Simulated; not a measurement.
# B2, PBE: a self-consistent calculation at fixed positions

Program: an electronic-structure code (development build), plane waves with its own PAW datasets. The system is an isolated atom, molecule or cluster in a periodic box.

## Input

Lengths are in Å, energies in eV and positions fractional. Keys for the starting density, mixing and convergence are left out.

```yaml
crystal:
  lattice:
    - [11.371485, 0.0, 0.0]
    - [0.0, 11.371485, 0.0]
    - [0.0, 0.0, 11.371485]
  atoms:
    - { symbol: B, position: [0.5, 0.5, 0.432662239], spin: -1.0 }
    - { symbol: B, position: [0.5, 0.5, 0.567337761] }
kpoints:
  mp_grid: { grid: [1, 1, 1], shift: [0.0, 0.0, 0.0] }
magnetization:
  spin_polarized: true
scf:
  occupations: { method: gaussian, width: 0.1882 }
  lower_state_search: "off"
hamiltonian:
  pseudopotentials: { kind: paw }
  xc: pbe
basis:
  ecutwfc: 420
total_charge: -1
```

## Result

- Free energy: -306.1699 eV per cell, -153.0849 eV per atom (its zero depends on the PAW datasets)
- Valence electrons: 7
- Spin: collinear
- Total spin moment of the cell: about -3.0 μB

Electrons near each atom are the smooth valence density's integral over a sphere (radii in Å: B 1.15). The spheres may overlap, only waves up to 11 Å⁻¹ are summed, and the values aren't ionic charges. The spin moments are the program's own, from other spheres that don't overlap.

| Atom | Electrons | Spin moment, μB |
|---|---|---|
| B 1 | 2.56 | -0.33 |
| B 2 | 2.56 | -0.33 |

Long-wave Fourier components of the smooth valence density, as its integral over the cell times exp(-iG·r), in electrons:

| h k l | d, Å | Re | Im |
|---|---|---|---|
| 0 0 1 | 11.371 | -5.68 | 0.00 |
| 0 1 0 | 11.371 | -6.42 | 0.00 |
| 1 0 0 | 11.371 | -6.42 | 0.00 |
| 0 1 1 | 8.041 | 5.25 | 0.00 |
| 0 1 -1 | 8.041 | 5.25 | 0.00 |
| 1 0 1 | 8.041 | 5.25 | 0.00 |
| 1 0 -1 | 8.041 | 5.25 | 0.00 |
| 1 1 0 | 8.041 | 5.92 | 0.00 |
| 1 -1 0 | 8.041 | 5.92 | 0.00 |
| 1 1 1 | 6.565 | -4.87 | 0.00 |
| 1 1 -1 | 6.565 | -4.87 | 0.00 |
| 1 -1 1 | 6.565 | -4.87 | 0.00 |
| 1 -1 -1 | 6.565 | -4.87 | 0.00 |
| 0 0 2 | 5.686 | 3.02 | 0.00 |

This state isn't known to be the ground state.
